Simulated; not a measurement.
# Ge4Y2Li2, PBE with spin-orbit coupling: a self-consistent calculation at fixed positions

Program: an electronic-structure code (development build), plane waves with its own PAW datasets. The cell is a known structure type with other elements put in, then strained and with its atoms displaced. It was generated, and needn't be a real material.

## Input

Lengths are in Å, energies in eV and positions fractional. Keys for the starting density, mixing and convergence are left out.

```yaml
crystal:
  lattice:
    - [4.155103, -0.043579, -0.01761]
    - [2.166121, -8.402395, -0.046503]
    - [0.017923, -0.018878, -4.238106]
  atoms:
    - { symbol: Ge, position: [0.485605, 0.078755, 0.754097] }
    - { symbol: Ge, position: [0.549188, 0.914116, 0.2538] }
    - { symbol: "Y", position: [0.092105, 0.801786, 0.753162] }
    - { symbol: "Y", position: [0.919569, 0.186877, 0.233837] }
    - { symbol: Ge, position: [0.754402, 0.4976, 0.761067] }
    - { symbol: Ge, position: [0.227515, 0.51642, 0.244632] }
    - { symbol: Li, position: [0.316113, 0.367133, 0.725393] }
    - { symbol: Li, position: [0.690512, 0.636068, 0.259803] }
kpoints:
  mp_grid: { grid: [5, 2, 4], shift: [0.0, 0.0, 0.0] }
magnetization:
  noncollinear: true
  spin_orbit: true
scf:
  occupations: { method: cold, width: 0.0175 }
hamiltonian:
  pseudopotentials: { kind: paw_fr }
  xc: pbe
basis:
  ecutwfc: 420
```

## Result

- Free energy: -25292.6431 eV per cell, -3161.5804 eV per atom (its zero depends on the PAW datasets)
- Energy extrapolated to zero smearing: -25292.6430 eV per cell
- Valence electrons: 84
- k-points at the start of the run: 22
- Spin: spinor wavefunctions, with every site's spin moment under 0.01 μB

Electrons near each atom are the smooth valence density's integral over a sphere (radii in Å: Ge 1.40, Y 1.40, Li 1.40). The spheres may overlap, only waves up to 11 Å⁻¹ are summed, and the values aren't ionic charges.

| Atom | Electrons |
|---|---|
| Ge 1 | 13.15 |
| Ge 2 | 13.14 |
| Y 3 | 8.87 |
| Y 4 | 8.82 |
| Ge 5 | 12.96 |
| Ge 6 | 12.97 |
| Li 7 | 3.40 |
| Li 8 | 3.58 |

Long-wave Fourier components of the smooth valence density, as its integral over the cell times exp(-iG·r), in electrons:

| h k l | d, Å | Re | Im |
|---|---|---|---|
| 0 1 0 | 8.379 | -0.17 | 1.97 |
| 0 0 1 | 4.238 | 1.59 | 0.00 |
| 0 2 0 | 4.189 | 22.8 | -2.22 |
| 1 1 0 | 4.052 | -12.8 | 1.91 |
| 1 0 0 | 4.013 | -9.72 | 2.09 |
| 0 1 1 | 3.795 | 2.56 | -0.83 |
| 0 1 -1 | 3.768 | -3.56 | -0.36 |
| 1 2 0 | 3.368 | -14.1 | 0.64 |
| 1 -1 0 | 3.300 | -16.3 | 1.82 |
| 0 2 1 | 2.993 | 4.42 | -0.48 |
| 0 2 -1 | 2.966 | -3.25 | -1.44 |
| 1 1 1 | 2.944 | 4.19 | 0.31 |
| 1 0 1 | 2.922 | -5.89 | -1.11 |
| 1 1 -1 | 2.914 | -2.95 | -1.53 |

This state isn't known to be the ground state.
